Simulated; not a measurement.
# P2Ag2K4, a composed functional: a self-consistent calculation at fixed positions

Program: an electronic-structure code (development build), plane waves with its own PAW datasets. The cell is disordered. It was generated, and needn't be a real material.

## Input

Lengths are in Å, energies in eV and positions fractional. Keys for the starting density, mixing and convergence are left out.

```yaml
crystal:
  lattice:
    - [4.983623, 1.526051, -1.63057]
    - [-0.803856, 8.028581, -0.48026]
    - [2.006077, -0.243227, 4.960876]
  atoms:
    - { symbol: P, position: [0.703849, 0.617751, 0.147273] }
    - { symbol: P, position: [0.612429, 0.304912, 0.722945] }
    - { symbol: Ag, position: [0.12502, 0.274886, 0.040515] }
    - { symbol: Ag, position: [0.1658, 0.745039, 0.232024] }
    - { symbol: K, position: [0.938481, 0.976885, 0.757293] }
    - { symbol: K, position: [0.108413, 0.457007, 0.577662] }
    - { symbol: K, position: [0.527096, 0.041076, 0.297039] }
    - { symbol: K, position: [0.522353, 0.71672, 0.677802] }
kpoints:
  mp_grid: { grid: [4, 3, 4], shift: [0.5, 0.5, 0.0] }
magnetization:
  spin_polarized: false
scf:
  occupations: { method: fermi_dirac, width: 0.0169 }
  lower_state_search: "off"
hamiltonian:
  pseudopotentials: { kind: paw }
  xc: { exchange: r2scan, correlation: pbe }
basis:
  ecutwfc: 500
```

## Result

- Free energy: -22892.9822 eV per cell, -2861.6228 eV per atom (its zero depends on the PAW datasets)
- Energy extrapolated to zero smearing: -22892.9818 eV per cell
- Valence electrons: 84
- k-points at the start of the run: 24
- Spin: not polarised

Electrons near each atom are the smooth valence density's integral over a sphere (radii in Å: P 1.39, Ag 1.40, K 1.40). The spheres may overlap, only waves up to 11 Å⁻¹ are summed, and the values aren't ionic charges.

| Atom | Electrons |
|---|---|
| P 1 | 4.18 |
| P 2 | 4.18 |
| Ag 3 | 17.88 |
| Ag 4 | 17.97 |
| K 5 | 7.91 |
| K 6 | 7.91 |
| K 7 | 7.89 |
| K 8 | 7.94 |

Long-wave Fourier components of the smooth valence density, as the integral over the cell of the density times exp(-iG·r), in electrons:

| h k l | d, Å | Re | Im |
|---|---|---|---|
| 0 1 0 | 7.821 | -1.95 | 3.76 |
| 1 0 0 | 5.327 | 14.0 | -19.3 |
| 0 0 1 | 5.287 | 8.29 | -9.89 |
| 1 1 0 | 4.920 | -3.92 | -0.10 |
| 0 1 -1 | 4.725 | -8.38 | -10.3 |
| 0 1 1 | 4.101 | 9.73 | -13.6 |
| 1 -1 0 | 4.021 | -4.39 | 12.4 |
| 1 0 1 | 3.919 | -3.96 | -10.8 |
| 0 2 0 | 3.910 | -20.1 | 1.97 |
| 1 1 -1 | 3.636 | -10.4 | -10.9 |
| 1 0 -1 | 3.606 | 25.5 | -4.07 |
| 1 1 1 | 3.569 | 1.15 | -7.05 |
| 1 2 0 | 3.534 | -0.07 | 30.6 |
| 1 -1 1 | 3.442 | 0.48 | 22.3 |

This state isn't known to be the ground state.
